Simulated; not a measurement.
# SrTl3, PBE: a self-consistent calculation at fixed positions

Program: an electronic-structure code (development build), plane waves with its own PAW datasets. The cell is a known structure type with other elements put in, then strained and with its atoms displaced. It was generated, and needn't be a real material.

## Input

Lengths are in Å, energies in eV and positions fractional. Keys for the starting density, mixing and convergence are left out.

```yaml
crystal:
  lattice:
    - [4.960505, 0.047304, 0.093731]
    - [0.047304, 4.951107, 0.02175]
    - [0.093731, 0.02175, 4.968972]
  atoms:
    - { symbol: Sr, position: [0.008851, 0.024436, 0.982579] }
    - { symbol: Tl, position: [0.990528, 0.492735, 0.473291] }
    - { symbol: Tl, position: [0.522508, 0.990804, 0.450706] }
    - { symbol: Tl, position: [0.511529, 0.506867, 0.022043] }
kpoints:
  mp_grid: { grid: [4, 4, 4], shift: [0.0, 0.5, 0.0] }
magnetization:
  spin_polarized: false
scf:
  occupations: { method: fermi_dirac }
  lower_state_search: "off"
hamiltonian:
  pseudopotentials: { kind: paw }
  xc: pbe
basis:
  ecutwfc: 420
```

## Result

- Free energy: -37877.5961 eV per cell, -9469.3990 eV per atom (its zero depends on the PAW datasets)
- Energy extrapolated to zero smearing: -37877.5512 eV per cell
- Valence electrons: 49
- k-points at the start of the run: 32
- Spin: not polarised

Electrons near each atom are the smooth valence density's integral over a sphere (radii in Å: Sr 1.40, Tl 1.40). The spheres may overlap, only waves up to 11 Å⁻¹ are summed, and the values aren't ionic charges.

| Atom | Electrons |
|---|---|
| Sr 1 | 8.04 |
| Tl 2 | 11.28 |
| Tl 3 | 11.28 |
| Tl 4 | 11.28 |

Long-wave Fourier components of the smooth valence density, as its integral over the cell times exp(-iG·r), in electrons:

| h k l | d, Å | Re | Im |
|---|---|---|---|
| 0 0 1 | 4.966 | -2.50 | -5.36 |
| 1 0 0 | 4.957 | -2.89 | 2.35 |
| 0 1 0 | 4.950 | -3.08 | -0.54 |
| 1 0 1 | 3.576 | -2.38 | 1.52 |
| 1 1 0 | 3.536 | -2.75 | -2.23 |
| 0 1 1 | 3.521 | -2.17 | 0.00 |
| 0 1 -1 | 3.492 | -2.60 | -1.12 |
| 1 -1 0 | 3.470 | -2.51 | 1.77 |
| 1 0 -1 | 3.444 | -3.41 | -3.95 |
| 1 1 1 | 2.926 | 23.9 | 1.19 |
| 1 -1 1 | 2.873 | 23.7 | 1.70 |
| 1 1 -1 | 2.837 | 22.9 | -4.07 |
| 1 -1 -1 | 2.817 | 22.5 | -3.47 |
| 0 0 2 | 2.483 | 18.2 | 4.21 |

This state isn't known to be the ground state.
